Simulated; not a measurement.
# Ru4S8, PBE: a self-consistent calculation at fixed positions

Program: an electronic-structure code (development build), plane waves with its own PAW datasets. The cell matches entry 9016356 of the Crystallography Open Database, at 0.960 times its volume per atom.

## Input

Lengths are in Å, energies in eV and positions fractional. Keys for the starting density, mixing and convergence are left out.

```yaml
crystal:
  lattice:
    - [5.535181, 0.0, 0.0]
    - [0.0, 5.535181, 0.0]
    - [0.0, 0.0, 5.535181]
  atoms:
    - { symbol: Ru, position: [0.0, 0.0, 0.0] }
    - { symbol: Ru, position: [0.5, 0.0, 0.5] }
    - { symbol: Ru, position: [0.5, 0.5, 0.0] }
    - { symbol: Ru, position: [0.0, 0.5, 0.5] }
    - { symbol: S, position: [0.38831, 0.38831, 0.38831] }
    - { symbol: S, position: [0.11169, 0.61169, 0.88831] }
    - { symbol: S, position: [0.88831, 0.11169, 0.61169] }
    - { symbol: S, position: [0.61169, 0.88831, 0.11169] }
    - { symbol: S, position: [0.61169, 0.61169, 0.61169] }
    - { symbol: S, position: [0.88831, 0.38831, 0.11169] }
    - { symbol: S, position: [0.11169, 0.88831, 0.38831] }
    - { symbol: S, position: [0.38831, 0.11169, 0.88831] }
kpoints:
  mp_grid: { grid: [3, 3, 3], shift: [0.5, 0.5, 0.5] }
magnetization:
  spin_polarized: false
scf:
  occupations: { method: fermi_dirac }
hamiltonian:
  pseudopotentials: { kind: paw }
  xc: pbe
basis:
  ecutwfc: 420
```

## Result

- Free energy: -30737.6132 eV per cell, -2561.4678 eV per atom (its zero depends on the PAW datasets)
- Energy extrapolated to zero smearing: -30737.6129 eV per cell
- Valence electrons: 112
- k-points at the start of the run: 4
- Spin: not polarised

Electrons near each atom are the smooth valence density's integral over a sphere (radii in Å: Ru 1.40, S 1.32). The spheres may overlap, only waves up to 11 Å⁻¹ are summed, and the values aren't ionic charges.

| Atom | Electrons |
|---|---|
| Ru 1 | 15.73 |
| Ru 2 | 15.73 |
| Ru 3 | 15.73 |
| Ru 4 | 15.73 |
| S 5 | 5.76 |
| S 6 | 5.76 |
| S 7 | 5.76 |
| S 8 | 5.76 |
| S 9 | 5.76 |
| S 10 | 5.76 |
| S 11 | 5.76 |
| S 12 | 5.76 |

Long-wave Fourier components of the smooth valence density, as its integral over the cell times exp(-iG·r), in electrons:

| h k l | d, Å | Re | Im |
|---|---|---|---|
| 1 1 1 | 3.196 | 30.9 | 0.00 |
| 1 1 -1 | 3.196 | 30.9 | 0.00 |
| 1 -1 1 | 3.196 | 30.9 | 0.00 |
| 1 -1 -1 | 3.196 | 30.9 | 0.00 |
| 0 0 2 | 2.768 | 38.8 | 0.00 |
| 0 2 0 | 2.768 | 38.8 | 0.00 |
| 2 0 0 | 2.768 | 38.8 | 0.00 |
| 0 2 1 | 2.475 | 8.62 | 0.00 |
| 0 2 -1 | 2.475 | -8.62 | 0.00 |
| 1 0 2 | 2.475 | 8.62 | 0.00 |
| 1 0 -2 | 2.475 | -8.62 | 0.00 |
| 2 1 0 | 2.475 | 8.62 | 0.00 |
| 2 -1 0 | 2.475 | -8.62 | 0.00 |
| 1 1 2 | 2.260 | -5.19 | 0.00 |

This state isn't known to be the ground state.
